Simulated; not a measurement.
# Co4Ga4Zn4, PBE: a self-consistent calculation at fixed positions

Program: an electronic-structure code (development build), plane waves with its own PAW datasets. The cell is a known structure type with other elements put in, then strained and with its atoms displaced. It was generated, and needn't be a real material.

## Input

Lengths are in Å, energies in eV and positions fractional. Keys for the starting density, mixing and convergence are left out.

```yaml
crystal:
  lattice:
    - [6.409162, 0.032579, 0.07222]
    - [0.020324, 3.970936, 0.030611]
    - [0.072292, 0.049118, 6.549872]
  atoms:
    - { symbol: Co, position: [0.799593, 0.245138, 0.613107] }
    - { symbol: Co, position: [0.690398, 0.761047, 0.096691] }
    - { symbol: Co, position: [0.302863, 0.22943, 0.898569] }
    - { symbol: Co, position: [0.202054, 0.737943, 0.384198] }
    - { symbol: Ga, position: [0.174553, 0.245132, 0.560477] }
    - { symbol: Ga, position: [0.334536, 0.750385, 0.087189] }
    - { symbol: Ga, position: [0.657733, 0.266281, 0.94055] }
    - { symbol: Ga, position: [0.826526, 0.73254, 0.430442] }
    - { symbol: Zn, position: [0.012283, 0.254319, 0.182823] }
    - { symbol: Zn, position: [0.490145, 0.732476, 0.698827] }
    - { symbol: Zn, position: [0.519502, 0.252387, 0.317965] }
    - { symbol: Zn, position: [0.989569, 0.715808, 0.827217] }
kpoints:
  mp_grid: { grid: [3, 5, 3], shift: [0.5, 0.5, 0.5] }
magnetization:
  spin_polarized: false
scf:
  occupations: { method: fermi_dirac }
  lower_state_search: "off"
hamiltonian:
  pseudopotentials: { kind: paw }
  xc: pbe
basis:
  ecutwfc: 420
```

## Result

- Free energy: -48911.0109 eV per cell, -4075.9176 eV per atom (its zero depends on the PAW datasets)
- Energy extrapolated to zero smearing: -48910.9050 eV per cell
- Valence electrons: 168
- k-points at the start of the run: 23
- Spin: not polarised

Electrons near each atom are the smooth valence density's integral over a sphere (radii in Å: Co 1.39, Ga 1.40, Zn 1.40). The spheres may overlap, only waves up to 11 Å⁻¹ are summed, and the values aren't ionic charges.

| Atom | Electrons |
|---|---|
| Co 1 | 16.83 |
| Co 2 | 17.02 |
| Co 3 | 16.90 |
| Co 4 | 17.04 |
| Ga 5 | 12.41 |
| Ga 6 | 12.68 |
| Ga 7 | 12.62 |
| Ga 8 | 12.37 |
| Zn 9 | 11.19 |
| Zn 10 | 11.22 |
| Zn 11 | 11.26 |
| Zn 12 | 11.14 |

Long-wave Fourier components of the smooth valence density, as its integral over the cell times exp(-iG·r), in electrons:

| h k l | d, Å | Re | Im |
|---|---|---|---|
| 0 0 1 | 6.548 | 2.92 | -2.17 |
| 1 0 0 | 6.408 | -2.96 | -0.09 |
| 1 0 1 | 4.631 | -20.9 | 0.30 |
| 1 0 -1 | 4.530 | -15.8 | 0.38 |
| 0 1 0 | 3.970 | -3.20 | -0.21 |
| 0 1 1 | 3.418 | 18.7 | 0.71 |
| 1 1 0 | 3.390 | -1.79 | -2.03 |
| 0 1 -1 | 3.373 | -15.1 | 2.01 |
| 1 -1 0 | 3.360 | -2.09 | -1.05 |
| 0 0 2 | 3.274 | 12.6 | 1.12 |
| 2 0 0 | 3.204 | -26.1 | -2.22 |
| 1 1 1 | 3.041 | -9.58 | -3.22 |
| 1 -1 -1 | 2.991 | 6.69 | -2.99 |
| 1 -1 1 | 2.988 | 11.0 | 0.48 |

This state isn't known to be the ground state.
